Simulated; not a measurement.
# B2Sn5Rh6, r2SCAN: a self-consistent calculation at fixed positions

Program: an electronic-structure code (development build), plane waves with its own PAW datasets. The cell is strained, with displaced atoms. It was generated, and needn't be a real material.

## Input

Lengths are in Å, energies in eV and positions fractional. Keys for the starting density, mixing and convergence are left out.

```yaml
crystal:
  lattice:
    - [3.297465, 5.495772, -0.225499]
    - [-3.204581, 5.442146, -0.025327]
    - [-0.170372, -0.123256, 5.649665]
  atoms:
    - { symbol: B, position: [0.002056, 0.989734, 0.519936] }
    - { symbol: Sn, position: [0.992245, 0.607319, 0.006193] }
    - { symbol: Sn, position: [0.593375, 0.398795, 0.007452] }
    - { symbol: Sn, position: [0.39426, 0.996352, 0.024827] }
    - { symbol: B, position: [0.023955, 0.986518, 0.006165] }
    - { symbol: Sn, position: [0.342367, 0.362912, 0.459894] }
    - { symbol: Sn, position: [0.632598, 0.661273, 0.466047] }
    - { symbol: Rh, position: [0.219633, 0.761092, 0.2783] }
    - { symbol: Rh, position: [0.806547, 0.947149, 0.754064] }
    - { symbol: Rh, position: [0.966752, 0.287818, 0.267666] }
    - { symbol: Rh, position: [0.239514, 0.755859, 0.812006] }
    - { symbol: Rh, position: [0.737504, 0.024148, 0.187528] }
    - { symbol: Rh, position: [0.020581, 0.225633, 0.745781] }
kpoints:
  mp_grid: { grid: [3, 3, 3], shift: [0.5, 0.5, 0.5] }
magnetization:
  spin_polarized: false
scf:
  occupations: { method: fermi_dirac, width: 0.1023 }
  lower_state_search: "off"
hamiltonian:
  pseudopotentials: { kind: paw }
  xc: r2scan
basis:
  ecutwfc: 500
```

## Result

- Free energy: -68997.5544 eV per cell, -5307.5042 eV per atom (its zero depends on the PAW datasets)
- Energy extrapolated to zero smearing: -68997.4773 eV per cell
- Valence electrons: 178
- k-points at the start of the run: 14
- Spin: not polarised

Electrons near each atom are the smooth valence density's integral over a sphere (radii in Å: B 1.15, Sn 1.40, Rh 1.40). The spheres may overlap, only waves up to 11 Å⁻¹ are summed, and the values aren't ionic charges.

| Atom | Electrons |
|---|---|
| B 1 | 3.35 |
| Sn 2 | 12.83 |
| Sn 3 | 12.70 |
| Sn 4 | 12.68 |
| B 5 | 3.92 |
| Sn 6 | 12.32 |
| Sn 7 | 12.32 |
| Rh 8 | 17.06 |
| Rh 9 | 17.02 |
| Rh 10 | 16.67 |
| Rh 11 | 17.20 |
| Rh 12 | 17.01 |
| Rh 13 | 16.74 |

Long-wave Fourier components of the smooth valence density, as its integral over the cell times exp(-iG·r), in electrons:

| h k l | d, Å | Re | Im |
|---|---|---|---|
| 0 0 1 | 5.638 | 19.1 | -7.64 |
| 1 0 0 | 5.618 | 20.2 | -1.16 |
| 0 1 0 | 5.546 | 13.1 | 5.12 |
| 1 1 0 | 5.465 | 22.1 | 2.13 |
| 1 0 -1 | 4.137 | 1.23 | -5.49 |
| 1 1 -1 | 4.013 | 2.85 | 5.05 |
| 0 1 1 | 4.013 | 5.92 | 10.5 |
| 0 1 -1 | 3.897 | 16.0 | -3.67 |
| 1 1 1 | 3.840 | 2.54 | 8.62 |
| 1 0 1 | 3.838 | 5.88 | 10.9 |
| 1 -1 0 | 3.246 | -10.0 | 20.2 |
| 2 1 0 | 3.197 | -10.4 | -21.7 |
| 1 2 0 | 3.157 | -15.2 | 24.9 |
| 1 -1 -1 | 2.890 | -25.4 | -31.2 |

This state isn't known to be the ground state.
